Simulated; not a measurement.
# PrCu2Si2, r2SCAN: a self-consistent calculation at fixed positions

Program: an electronic-structure code (development build), plane waves with its own PAW datasets. The cell is a known structure type with other elements put in, at an estimated volume. It was generated, and needn't be a real material.

## Input

Lengths are in Å, energies in eV and positions fractional. Keys for the starting density, mixing and convergence are left out.

```yaml
crystal:
  lattice:
    - [0.0, 4.08803005, 0.0]
    - [4.08803005, 0.0, 0.0]
    - [2.04401453, 2.04401453, -4.86306671]
  atoms:
    - { symbol: Pr, position: [0.0, 0.0, 0.0], spin: 2.0 }
    - { symbol: Cu, position: [0.75, 0.25, 0.5], spin: 1.0 }
    - { symbol: Cu, position: [0.25, 0.75, 0.5], spin: 1.0 }
    - { symbol: Si, position: [0.371, 0.371, 0.258] }
    - { symbol: Si, position: [0.629, 0.629, 0.742] }
kpoints:
  mp_grid: { grid: [5, 5, 4], shift: [0.0, 0.0, 0.5] }
magnetization:
  spin_polarized: true
scf:
  occupations: { method: fermi_dirac }
hamiltonian:
  pseudopotentials: { kind: paw }
  xc: r2scan
basis:
  ecutwfc: 500
```

## Result

- Free energy: -21492.3398 eV per cell, -4298.4680 eV per atom (its zero depends on the PAW datasets)
- Energy extrapolated to zero smearing: -21492.3120 eV per cell
- Valence electrons: 59
- k-points at the start of the run: 30
- Spin: collinear
- Total spin moment of the cell: about 2.1 μB

Electrons near each atom are the smooth valence density's integral over a sphere (radii in Å: Pr 1.40, Cu 1.40, Si 1.40). The spheres may overlap, only waves up to 11 Å⁻¹ are summed, and the values aren't ionic charges. The spin moments are the program's own, from other spheres that don't overlap.

| Atom | Electrons | Spin moment, μB |
|---|---|---|
| Pr 1 | 10.48 | 2.06 |
| Cu 2 | 18.89 | -0.01 |
| Cu 3 | 18.89 | -0.01 |
| Si 4 | 3.56 | -0.01 |
| Si 5 | 3.56 | -0.01 |

Long-wave Fourier components of the smooth valence density, as its integral over the cell times exp(-iG·r), in electrons:

| h k l | d, Å | Re | Im |
|---|---|---|---|
| 0 0 1 | 4.863 | -25.1 | 0.00 |
| 0 1 1 | 3.769 | 4.87 | 0.00 |
| 1 0 1 | 3.769 | 4.87 | 0.00 |
| 0 1 0 | 3.769 | 4.86 | 0.00 |
| 1 0 0 | 3.769 | 4.86 | 0.00 |
| 1 1 1 | 2.891 | -21.5 | 0.00 |
| 1 -1 0 | 2.891 | -21.5 | 0.00 |
| 0 1 2 | 2.540 | 5.13 | 0.00 |
| 0 1 -1 | 2.540 | 5.13 | 0.00 |
| 1 0 2 | 2.540 | 5.13 | 0.00 |
| 1 0 -1 | 2.540 | 5.13 | 0.00 |
| 1 1 0 | 2.485 | 30.4 | 0.00 |
| 1 1 2 | 2.485 | 30.4 | 0.00 |
| 1 -1 1 | 2.485 | 30.4 | 0.00 |

This state isn't known to be the ground state. An open f shell has many self-consistent states, and a run often ends in a higher one.
